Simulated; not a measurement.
# Ru4Al2, PBE: a self-consistent calculation at fixed positions

Program: an electronic-structure code (development build), plane waves with its own PAW datasets. The cell is a known structure type with other elements put in, then strained and with its atoms displaced. It was generated, and needn't be a real material.

## Input

Lengths are in Å, energies in eV and positions fractional. Keys for the starting density, mixing and convergence are left out.

```yaml
crystal:
  lattice:
    - [0.002045, 3.441756, 3.445139]
    - [3.444513, -0.000653, 3.447837]
    - [3.443086, 3.443027, 0.000774]
  atoms:
    - { symbol: Ru, position: [0.596647, 0.645018, 0.629072] }
    - { symbol: Ru, position: [0.109756, 0.597037, 0.60523] }
    - { symbol: Ru, position: [0.627328, 0.627883, 0.07453] }
    - { symbol: Ru, position: [0.607077, 0.151699, 0.627366] }
    - { symbol: Al, position: [0.018977, 0.016601, 0.001334] }
    - { symbol: Al, position: [0.268746, 0.27325, 0.253257] }
kpoints:
  mp_grid: { grid: [5, 5, 5], shift: [0.0, 0.5, 0.0] }
magnetization:
  spin_polarized: false
scf:
  occupations: { method: fermi_dirac }
  lower_state_search: "off"
hamiltonian:
  pseudopotentials: { kind: paw }
  xc: pbe
basis:
  ecutwfc: 420
```

## Result

- Free energy: -24586.8522 eV per cell, -4097.8087 eV per atom (its zero depends on the PAW datasets)
- Energy extrapolated to zero smearing: -24586.7694 eV per cell
- Valence electrons: 70
- k-points at the start of the run: 63
- Spin: not polarised

Electrons near each atom are the smooth valence density's integral over a sphere (radii in Å: Ru 1.40, Al 1.40). The spheres may overlap, only waves up to 11 Å⁻¹ are summed, and the values aren't ionic charges.

| Atom | Electrons |
|---|---|
| Ru 1 | 16.01 |
| Ru 2 | 16.03 |
| Ru 3 | 16.05 |
| Ru 4 | 15.91 |
| Al 5 | 2.28 |
| Al 6 | 2.31 |

Long-wave Fourier components of the smooth valence density, as its integral over the cell times exp(-iG·r), in electrons:

| h k l | d, Å | Re | Im |
|---|---|---|---|
| 0 1 0 | 3.978 | -17.4 | 13.7 |
| 1 1 1 | 3.978 | -9.46 | -19.7 |
| 0 0 1 | 3.976 | -14.1 | 17.9 |
| 1 0 0 | 3.974 | -17.1 | 13.8 |
| 1 1 0 | 3.446 | -2.10 | -0.34 |
| 0 1 1 | 3.443 | 0.36 | 0.01 |
| 1 0 1 | 3.443 | -2.91 | -0.55 |
| 1 2 1 | 2.437 | -1.25 | 8.76 |
| 0 1 -1 | 2.436 | 0.56 | 3.40 |
| 2 1 1 | 2.435 | 0.82 | -2.98 |
| 1 1 2 | 2.435 | 0.33 | -1.34 |
| 1 0 -1 | 2.434 | 0.24 | 5.32 |
| 1 -1 0 | 2.434 | 0.00 | 0.78 |
| 1 2 0 | 2.079 | 12.3 | 5.49 |

This state isn't known to be the ground state.
